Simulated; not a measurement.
# Cs2Au4Br6, r2SCAN: a self-consistent calculation at fixed positions

Program: an electronic-structure code (development build), plane waves with its own PAW datasets. The cell is a known structure type with other elements put in, at an estimated volume. It was generated, and needn't be a real material.

## Input

Lengths are in Å, energies in eV and positions fractional. Keys for the starting density, mixing and convergence are left out.

```yaml
crystal:
  lattice:
    - [5.053239, 6.321028, 0.0]
    - [5.053239, -6.321028, 0.0]
    - [0.0, 0.0, -5.951743]
  atoms:
    - { symbol: Cs, position: [0.678, 0.322, 0.75] }
    - { symbol: Cs, position: [0.322, 0.678, 0.25] }
    - { symbol: Au, position: [0.844, 0.844, 0.0] }
    - { symbol: Au, position: [0.156, 0.156, 0.5] }
    - { symbol: Au, position: [0.156, 0.156, 0.0] }
    - { symbol: Au, position: [0.844, 0.844, 0.5] }
    - { symbol: Br, position: [0.1181, 0.8819, 0.75] }
    - { symbol: Br, position: [0.8819, 0.1181, 0.25] }
    - { symbol: Br, position: [0.596, 0.8332, 0.75] }
    - { symbol: Br, position: [0.404, 0.1668, 0.25] }
    - { symbol: Br, position: [0.8332, 0.596, 0.25] }
    - { symbol: Br, position: [0.1668, 0.404, 0.75] }
kpoints:
  mp_grid: { grid: [3, 3, 3], shift: [0.0, 0.0, 0.5] }
magnetization:
  spin_polarized: false
scf:
  occupations: { method: fermi_dirac, width: 0.0191 }
  lower_state_search: "off"
hamiltonian:
  pseudopotentials: { kind: paw }
  xc: r2scan
basis:
  ecutwfc: 500
```

## Result

- Free energy: -80788.8562 eV per cell, -6732.4047 eV per atom (its zero depends on the PAW datasets)
- Energy extrapolated to zero smearing: -80788.8562 eV per cell
- Valence electrons: 136
- k-points at the start of the run: 8
- Spin: not polarised

Electrons near each atom are the smooth valence density's integral over a sphere (radii in Å: Cs 1.40, Au 1.40, Br 1.40). The spheres may overlap, only waves up to 11 Å⁻¹ are summed, and the values aren't ionic charges.

| Atom | Electrons |
|---|---|
| Cs 1 | 6.67 |
| Cs 2 | 6.67 |
| Au 3 | 17.98 |
| Au 4 | 17.98 |
| Au 5 | 17.98 |
| Au 6 | 17.98 |
| Br 7 | 6.25 |
| Br 8 | 6.25 |
| Br 9 | 6.24 |
| Br 10 | 6.24 |
| Br 11 | 6.24 |
| Br 12 | 6.24 |

Long-wave Fourier components of the smooth valence density, as its integral over the cell times exp(-iG·r), in electrons:

| h k l | d, Å | Re | Im |
|---|---|---|---|
| 0 1 0 | 7.894 | 37.8 | 0.00 |
| 1 0 0 | 7.894 | 37.8 | 0.00 |
| 1 -1 0 | 6.321 | 62.0 | 0.00 |
| 1 1 0 | 5.053 | -21.0 | 0.00 |
| 0 1 1 | 4.752 | 0.21 | 0.00 |
| 0 1 -1 | 4.752 | -0.21 | 0.00 |
| 1 0 1 | 4.752 | -0.21 | 0.00 |
| 1 0 -1 | 4.752 | 0.21 | 0.00 |
| 1 -1 1 | 4.333 | -1.31 | 0.00 |
| 1 -1 -1 | 4.333 | 1.31 | 0.00 |
| 0 2 0 | 3.947 | -27.7 | 0.00 |
| 2 0 0 | 3.947 | -27.7 | 0.00 |
| 1 -2 0 | 3.889 | 37.3 | 0.00 |
| 2 -1 0 | 3.889 | 37.3 | 0.00 |

This state isn't known to be the ground state.
